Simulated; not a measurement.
# Dy2Sb4Ag2, PBE: a self-consistent calculation at fixed positions

Program: an electronic-structure code (development build), plane waves with its own PAW datasets. The cell is strained, with displaced atoms. It was generated, and needn't be a real material.

## Input

Lengths are in Å, energies in eV and positions fractional. Keys for the starting density, mixing and convergence are left out.

```yaml
crystal:
  lattice:
    - [4.210326, 0.052268, 0.017287]
    - [0.052268, 4.169367, -0.024422]
    - [0.042369, -0.059856, 10.319608]
  atoms:
    - { symbol: Dy, position: [0.247712, 0.255199, 0.268154] }
    - { symbol: Dy, position: [0.773658, 0.765883, 0.728285] }
    - { symbol: Sb, position: [0.272674, 0.260358, 0.819006] }
    - { symbol: Sb, position: [0.758154, 0.791085, 0.173494] }
    - { symbol: Ag, position: [0.77865, 0.25281, 0.004047] }
    - { symbol: Ag, position: [0.237716, 0.756677, 0.995257] }
    - { symbol: Sb, position: [0.732023, 0.238572, 0.500757] }
    - { symbol: Sb, position: [0.231175, 0.754847, 0.522524] }
kpoints:
  mp_grid: { grid: [4, 4, 2], shift: [0.0, 0.0, 0.0] }
magnetization:
  spin_polarized: false
scf:
  occupations: { method: fermi_dirac }
  lower_state_search: "off"
hamiltonian:
  pseudopotentials: { kind: paw }
  xc: pbe
basis:
  ecutwfc: 420
```

## Result

- Free energy: -62326.7290 eV per cell, -7790.8411 eV per atom (its zero depends on the PAW datasets)
- Energy extrapolated to zero smearing: -62325.9813 eV per cell
- Valence electrons: 138
- k-points at the start of the run: 20
- Spin: not polarised

Electrons near each atom are the smooth valence density's integral over a sphere (radii in Å: Dy 1.40, Sb 1.40, Ag 1.40). The spheres may overlap, only waves up to 11 Å⁻¹ are summed, and the values aren't ionic charges.

| Atom | Electrons |
|---|---|
| Dy 1 | 17.93 |
| Dy 2 | 18.04 |
| Sb 3 | 13.27 |
| Sb 4 | 13.32 |
| Ag 5 | 18.23 |
| Ag 6 | 18.22 |
| Sb 7 | 13.22 |
| Sb 8 | 13.24 |

Long-wave Fourier components of the smooth valence density, as its integral over the cell times exp(-iG·r), in electrons:

| h k l | d, Å | Re | Im |
|---|---|---|---|
| 0 0 1 | 10.319 | 16.0 | 2.40 |
| 0 0 2 | 5.159 | 9.32 | -4.83 |
| 1 0 0 | 4.209 | 5.47 | -0.22 |
| 0 1 0 | 4.168 | 4.67 | -0.36 |
| 1 0 1 | 3.909 | -4.86 | 0.10 |
| 1 0 -1 | 3.886 | 10.9 | -0.39 |
| 0 1 -1 | 3.881 | 12.8 | 1.07 |
| 0 1 1 | 3.849 | -12.5 | -1.01 |
| 0 0 3 | 3.440 | -0.35 | 3.33 |
| 1 0 2 | 3.275 | 22.5 | -1.17 |
| 0 1 -2 | 3.261 | -23.1 | 3.68 |
| 1 0 -2 | 3.248 | -18.5 | 3.45 |
| 0 1 2 | 3.224 | 21.7 | -2.25 |
| 1 1 0 | 2.999 | 0.57 | 8.28 |

This state isn't known to be the ground state.
